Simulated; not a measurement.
# Zn3Ti, r2SCAN: a self-consistent calculation at fixed positions

Program: an electronic-structure code (development build), plane waves with its own PAW datasets. The cell is disordered. It was generated, and needn't be a real material.

## Input

Lengths are in Å, energies in eV and positions fractional. Keys for the starting density, mixing and convergence are left out.

```yaml
crystal:
  lattice:
    - [4.949654, 0.265116, -0.180884]
    - [0.693095, 3.707582, 0.518237]
    - [0.076699, -0.386736, 3.643315]
  atoms:
    - { symbol: Zn, position: [0.770341, 0.477664, 0.160125] }
    - { symbol: Zn, position: [0.989726, 0.100969, 0.691023] }
    - { symbol: Zn, position: [0.228058, 0.623919, 0.120821] }
    - { symbol: Ti, position: [0.496449, 0.035952, 0.508443] }
kpoints:
  mp_grid: { grid: [4, 5, 5], shift: [0.0, 0.5, 0.5] }
magnetization:
  spin_polarized: false
scf:
  occupations: { method: fermi_dirac }
  lower_state_search: "off"
hamiltonian:
  pseudopotentials: { kind: paw }
  xc: r2scan
basis:
  ecutwfc: 500
```

## Result

- Free energy: -12480.1739 eV per cell, -3120.0435 eV per atom (its zero depends on the PAW datasets)
- Energy extrapolated to zero smearing: -12480.1201 eV per cell
- Valence electrons: 48
- k-points at the start of the run: 51
- Spin: not polarised

Electrons near each atom are the smooth valence density's integral over a sphere (radii in Å: Zn 1.40, Ti 1.40). The spheres may overlap, only waves up to 11 Å⁻¹ are summed, and the values aren't ionic charges.

| Atom | Electrons |
|---|---|
| Zn 1 | 11.49 |
| Zn 2 | 11.52 |
| Zn 3 | 11.39 |
| Ti 4 | 10.74 |

Long-wave Fourier components of the smooth valence density, as its integral over the cell times exp(-iG·r), in electrons:

| h k l | d, Å | Re | Im |
|---|---|---|---|
| 1 0 0 | 4.826 | 3.38 | 0.45 |
| 0 1 0 | 3.703 | -0.19 | -2.19 |
| 0 0 1 | 3.660 | 0.03 | -5.19 |
| 1 1 0 | 3.330 | 5.34 | -5.01 |
| 1 0 -1 | 2.960 | 4.68 | -7.37 |
| 1 0 1 | 2.875 | 6.16 | 4.11 |
| 0 1 1 | 2.660 | -9.51 | 23.3 |
| 1 -1 0 | 2.658 | -8.63 | 0.65 |
| 0 1 -1 | 2.550 | -23.4 | -9.85 |
| 1 1 1 | 2.485 | 8.44 | 3.00 |
| 1 1 -1 | 2.443 | 5.32 | -1.79 |
| 2 0 0 | 2.413 | -1.08 | 1.06 |
| 2 1 0 | 2.275 | 24.7 | -8.55 |
| 1 -1 -1 | 2.200 | 5.14 | -10.6 |

This state isn't known to be the ground state.
